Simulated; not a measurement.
# Ru2ZnTe4, a composed functional: a self-consistent calculation at fixed positions

Program: an electronic-structure code (development build), plane waves with its own PAW datasets. The cell is a known structure type with other elements put in, then strained and with its atoms displaced. It was generated, and needn't be a real material.

## Input

Lengths are in Å, energies in eV and positions fractional. Keys for the starting density, mixing and convergence are left out.

```yaml
crystal:
  lattice:
    - [0.010045, 5.864347, 0.00544]
    - [5.801554, 0.010045, 0.014887]
    - [2.890638, 2.931656, -5.930461]
  atoms:
    - { symbol: Ru, position: [0.485238, 0.497783, 0.004585] }
    - { symbol: Zn, position: [0.016602, 0.990472, 0.010934] }
    - { symbol: Ru, position: [0.750818, 0.241006, 0.504585] }
    - { symbol: Te, position: [0.381629, 0.389267, 0.750074] }
    - { symbol: Te, position: [0.629426, 0.123158, 0.246478] }
    - { symbol: Te, position: [0.884033, 0.881418, 0.744475] }
    - { symbol: Te, position: [0.117992, 0.604079, 0.259886] }
kpoints:
  mp_grid: { grid: [4, 4, 3], shift: [0.5, 0.0, 0.5] }
magnetization:
  spin_polarized: false
scf:
  occupations: { method: fermi_dirac }
  lower_state_search: "off"
hamiltonian:
  pseudopotentials: { kind: paw }
  xc: { exchange: r2scan, correlation: pbesol }
basis:
  ecutwfc: 500
```

## Result

- Free energy: -43143.8957 eV per cell, -6163.4137 eV per atom (its zero depends on the PAW datasets)
- Energy extrapolated to zero smearing: -43143.8137 eV per cell
- Valence electrons: 108
- k-points at the start of the run: 24
- Spin: not polarised

Electrons near each atom are the smooth valence density's integral over a sphere (radii in Å: Ru 1.40, Zn 1.40, Te 1.40). The spheres may overlap, only waves up to 11 Å⁻¹ are summed, and the values aren't ionic charges.

| Atom | Electrons |
|---|---|
| Ru 1 | 15.25 |
| Zn 2 | 11.42 |
| Ru 3 | 15.26 |
| Te 4 | 14.26 |
| Te 5 | 14.22 |
| Te 6 | 14.21 |
| Te 7 | 14.31 |

Long-wave Fourier components of the smooth valence density, as its integral over the cell times exp(-iG·r), in electrons:

| h k l | d, Å | Re | Im |
|---|---|---|---|
| 0 0 1 | 5.941 | 9.67 | -0.71 |
| 1 0 0 | 5.263 | -2.10 | 11.6 |
| 1 0 1 | 5.255 | -3.86 | -16.1 |
| 0 1 0 | 5.224 | -3.66 | -13.6 |
| 0 1 1 | 5.203 | -4.49 | 13.0 |
| 1 1 1 | 4.131 | 9.61 | 3.27 |
| 1 -1 0 | 4.117 | 9.54 | 1.98 |
| 1 1 0 | 3.400 | 31.0 | 42.4 |
| 1 -1 1 | 3.388 | 31.0 | 38.7 |
| 1 1 2 | 3.384 | 29.3 | -42.3 |
| 1 -1 -1 | 3.380 | 29.2 | -41.2 |
| 1 0 -1 | 3.285 | -2.79 | -11.2 |
| 1 0 2 | 3.279 | -0.06 | 8.10 |
| 0 1 -1 | 3.279 | -0.83 | 9.79 |

This state isn't known to be the ground state.
